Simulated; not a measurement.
# Al2HgSe4, PBE with spin-orbit coupling: a self-consistent calculation at fixed positions

Program: an electronic-structure code (development build), plane waves with its own PAW datasets. The cell matches entry 1537368 of the Crystallography Open Database, at 1.005 times its volume per atom.

## Input

Lengths are in Å, energies in eV and positions fractional. Keys for the starting density, mixing and convergence are left out.

```yaml
crystal:
  lattice:
    - [0.0, 5.717714, 0.0]
    - [5.717714, 0.0, 0.0]
    - [2.858857, 2.858857, -5.379139]
  atoms:
    - { symbol: Al, position: [0.75, 0.25, 0.5] }
    - { symbol: Hg, position: [0.0, 0.0, 0.0] }
    - { symbol: Se, position: [0.403, 0.413, 0.724] }
    - { symbol: Se, position: [0.587, 0.127, 0.276] }
    - { symbol: Se, position: [0.873, 0.863, 0.724] }
    - { symbol: Se, position: [0.137, 0.597, 0.276] }
    - { symbol: Al, position: [0.5, 0.5, 0.0] }
kpoints:
  mp_grid: { grid: [4, 4, 4], shift: [0.0, 0.0, 0.5] }
magnetization:
  noncollinear: true
  spin_orbit: true
scf:
  occupations: { method: gaussian, width: 0.018 }
hamiltonian:
  pseudopotentials: { kind: paw_fr }
  xc: pbe
basis:
  ecutwfc: 420
```

## Result

- Free energy: -36810.8334 eV per cell, -5258.6905 eV per atom (its zero depends on the PAW datasets)
- Energy extrapolated to zero smearing: -36810.8334 eV per cell
- Valence electrons: 90
- k-points at the start of the run: 12
- Spin: spinor wavefunctions, with every site's spin moment under 0.01 μB

Electrons near each atom are the smooth valence density's integral over a sphere (radii in Å: Al 1.40, Hg 1.40, Se 1.40). The spheres may overlap, only waves up to 11 Å⁻¹ are summed, and the values aren't ionic charges.

| Atom | Electrons |
|---|---|
| Al 1 | 2.27 |
| Hg 2 | 18.63 |
| Se 3 | 15.18 |
| Se 4 | 15.18 |
| Se 5 | 15.18 |
| Se 6 | 15.18 |
| Al 7 | 2.33 |

Long-wave Fourier components of the smooth valence density, as its integral over the cell times exp(-iG·r), in electrons:

| h k l | d, Å | Re | Im |
|---|---|---|---|
| 0 0 1 | 5.379 | 7.85 | 0.00 |
| 0 1 0 | 5.049 | 10.6 | -0.24 |
| 0 1 1 | 5.049 | 10.6 | 0.24 |
| 1 0 0 | 5.049 | 10.6 | 0.24 |
| 1 0 1 | 5.049 | 10.6 | -0.24 |
| 1 1 1 | 4.043 | 15.8 | 0.00 |
| 1 -1 0 | 4.043 | 15.8 | 0.00 |
| 1 1 0 | 3.232 | 14.4 | 44.4 |
| 1 1 2 | 3.232 | 14.4 | -44.4 |
| 1 -1 1 | 3.232 | 14.4 | 44.4 |
| 1 -1 -1 | 3.232 | 14.4 | -44.4 |
| 0 1 2 | 3.038 | 16.9 | -1.06 |
| 0 1 -1 | 3.038 | 16.9 | 1.06 |
| 1 0 2 | 3.038 | 16.9 | 1.06 |

This state isn't known to be the ground state.
